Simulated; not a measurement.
# Be8Ni8, r2SCAN +U: a self-consistent calculation at fixed positions

Program: an electronic-structure code (development build), plane waves with its own PAW datasets. The cell is a slab in vacuum. It was generated, and needn't be a real material.

## Input

Lengths are in Å, energies in eV and positions fractional. Keys for the starting density, mixing and convergence are left out.

```yaml
crystal:
  lattice:
    - [2.623462, 0.0, 0.0]
    - [-0.000256, 2.624223, 0.0]
    - [0.0, 0.0, 30.946572]
  atoms:
    - { symbol: Be, position: [0.058889, 0.022496, 0.016181] }
    - { symbol: Be, position: [0.048034, 0.029838, 0.109598] }
    - { symbol: Be, position: [0.988617, 0.002627, 0.190001] }
    - { symbol: Be, position: [0.958212, 0.053858, 0.269587] }
    - { symbol: Be, position: [0.980863, 0.980433, 0.36373] }
    - { symbol: Be, position: [0.959303, 0.911351, 0.448247] }
    - { symbol: Be, position: [0.023862, 0.031436, 0.529045] }
    - { symbol: Be, position: [0.002493, 0.056603, 0.613457] }
    - { symbol: Ni, position: [0.553191, 0.394977, 0.066284] }
    - { symbol: Ni, position: [0.460948, 0.447431, 0.141992] }
    - { symbol: Ni, position: [0.524588, 0.456244, 0.224924] }
    - { symbol: Ni, position: [0.464755, 0.464749, 0.319329] }
    - { symbol: Ni, position: [0.397995, 0.489162, 0.39996] }
    - { symbol: Ni, position: [0.50701, 0.53225, 0.491781] }
    - { symbol: Ni, position: [0.462258, 0.544716, 0.578721] }
    - { symbol: Ni, position: [0.47194, 0.468356, 0.661233] }
kpoints:
  mp_grid: { grid: [7, 7, 1], shift: [0.0, 0.0, 0.0] }
magnetization:
  spin_polarized: false
scf:
  occupations: { method: fermi_dirac, width: 0.1019 }
  lower_state_search: "off"
hamiltonian:
  pseudopotentials: { kind: paw }
  xc: r2scan
  hubbard:
    projectors: all-electron-ortho-atomic
    sites: [{ species: Ni, l: d, u_eff: 6.53 }]
basis:
  ecutwfc: 500
```

## Result

- Free energy: -47490.8056 eV per cell, -2968.1753 eV per atom (its zero depends on the PAW datasets)
- Energy extrapolated to zero smearing: -47490.7063 eV per cell
- Valence electrons: 160
- k-points at the start of the run: 25
- Spin: not polarised

Electrons near each atom are the smooth valence density's integral over a sphere (radii in Å: Be 1.31, Ni 1.38). The spheres may overlap, only waves up to 11 Å⁻¹ are summed, and the values aren't ionic charges.

| Atom | Electrons |
|---|---|
| Be 1 | 1.58 |
| Be 2 | 3.10 |
| Be 3 | 2.57 |
| Be 4 | 2.17 |
| Be 5 | 2.56 |
| Be 6 | 2.29 |
| Be 7 | 2.35 |
| Be 8 | 2.50 |
| Ni 9 | 18.13 |
| Ni 10 | 18.45 |
| Ni 11 | 18.35 |
| Ni 12 | 18.05 |
| Ni 13 | 18.26 |
| Ni 14 | 18.29 |
| Ni 15 | 18.25 |
| Ni 16 | 17.65 |

Eigenvalues of the Hubbard occupation matrices (for one spin):

- Ni 9 3d: 0.88 0.89 0.94 0.94 0.95
- Ni 10 3d: 0.89 0.90 0.94 0.95 0.95
- Ni 11 3d: 0.88 0.91 0.94 0.94 0.95
- Ni 12 3d: 0.88 0.90 0.94 0.94 0.95
- Ni 13 3d: 0.88 0.91 0.94 0.95 0.95
- Ni 14 3d: 0.87 0.92 0.94 0.94 0.95
- Ni 15 3d: 0.88 0.91 0.94 0.95 0.95
- Ni 16 3d: 0.88 0.90 0.94 0.95 0.95

Long-wave Fourier components of the smooth valence density, as its integral over the cell times exp(-iG·r), in electrons:

| h k l | d, Å | Re | Im |
|---|---|---|---|
| 0 0 1 | 30.947 | -37.5 | -48.7 |
| 0 0 2 | 15.473 | 7.24 | -37.2 |
| 0 0 3 | 10.316 | 2.63 | -4.14 |
| 0 0 4 | 7.737 | -20.8 | -6.29 |
| 0 0 5 | 6.189 | -4.79 | -10.9 |
| 0 0 6 | 5.158 | 3.75 | -5.56 |
| 0 0 7 | 4.421 | -17.9 | 3.85 |
| 0 0 8 | 3.868 | -8.28 | -1.15 |
| 0 0 9 | 3.438 | 3.17 | -5.70 |
| 0 0 10 | 3.095 | 4.38 | 6.97 |
| 0 0 11 | 2.813 | -70.9 | -21.1 |
| 0 1 0 | 2.624 | -94.4 | -15.9 |
| 1 0 0 | 2.623 | -94.9 | -12.2 |
| 0 1 1 | 2.615 | 13.9 | 14.5 |

This state isn't known to be the ground state.
